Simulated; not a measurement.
# La2Fe2As2O2, r2SCAN: a self-consistent calculation at fixed positions

Program: an electronic-structure code (development build), plane waves with its own PAW datasets. The cell matches entry 4107570 of the Crystallography Open Database, at 0.991 times its volume per atom.

## Input

Lengths are in Å, energies in eV and positions fractional. Keys for the starting density, mixing and convergence are left out.

```yaml
crystal:
  lattice:
    - [4.0232169, 0.0, 0.0]
    - [0.0, 4.0232169, 0.0]
    - [0.0, 0.0, 8.71466191]
  atoms:
    - { symbol: La, position: [0.25, 0.25, 0.14154] }
    - { symbol: La, position: [0.75, 0.75, 0.85846] }
    - { symbol: Fe, position: [0.75, 0.25, 0.5], spin: 4.0 }
    - { symbol: Fe, position: [0.25, 0.75, 0.5], spin: -4.0 }
    - { symbol: As, position: [0.25, 0.25, 0.6512] }
    - { symbol: As, position: [0.75, 0.75, 0.3488] }
    - { symbol: O, position: [0.75, 0.25, 0.0] }
    - { symbol: O, position: [0.25, 0.75, 0.0] }
kpoints:
  mp_grid: { grid: [5, 5, 2], shift: [0.5, 0.5, 0.5] }
magnetization:
  spin_polarized: true
scf:
  occupations: { method: gaussian, width: 0.2762 }
hamiltonian:
  pseudopotentials: { kind: paw }
  xc: r2scan
basis:
  ecutwfc: 500
```

## Result

- Free energy: -32377.9044 eV per cell, -4047.2380 eV per atom (its zero depends on the PAW datasets)
- Energy extrapolated to zero smearing: -32377.8299 eV per cell
- Valence electrons: 96
- k-points at the start of the run: 6
- Spin: collinear
- Total spin moment of the cell: about 0.0 μB

Electrons near each atom are the smooth valence density's integral over a sphere (radii in Å: La 1.40, Fe 1.40, As 1.40, O 0.95). The spheres may overlap, only waves up to 11 Å⁻¹ are summed, and the values aren't ionic charges. The spin moments are the program's own, from other spheres that don't overlap.

| Atom | Electrons | Spin moment, μB |
|---|---|---|
| La 1 | 8.29 | 0.00 |
| La 2 | 8.29 | 0.00 |
| Fe 3 | 15.70 | 2.66 |
| Fe 4 | 15.70 | -2.66 |
| As 5 | 14.42 | 0.00 |
| As 6 | 14.42 | 0.00 |
| O 7 | 5.76 | -0.01 |
| O 8 | 5.76 | 0.01 |

Long-wave Fourier components of the smooth valence density, as its integral over the cell times exp(-iG·r), in electrons:

| h k l | d, Å | Re | Im |
|---|---|---|---|
| 0 0 1 | 8.715 | -23.3 | 0.00 |
| 0 0 2 | 4.357 | 27.0 | 0.00 |
| 0 1 1 | 3.653 | 10.1 | 0.00 |
| 0 1 -1 | 3.653 | -10.1 | 0.00 |
| 1 0 1 | 3.653 | 10.1 | 0.00 |
| 1 0 -1 | 3.653 | -10.1 | 0.00 |
| 0 1 2 | 2.956 | -26.6 | 0.00 |
| 0 1 -2 | 2.956 | 26.6 | 0.00 |
| 1 0 2 | 2.956 | -26.6 | 0.00 |
| 1 0 -2 | 2.956 | 26.6 | 0.00 |
| 0 0 3 | 2.905 | -1.22 | 0.00 |
| 1 1 0 | 2.845 | 4.12 | 0.00 |
| 1 -1 0 | 2.845 | -4.12 | 0.00 |
| 1 1 1 | 2.704 | -6.18 | 0.00 |

This state isn't known to be the ground state.
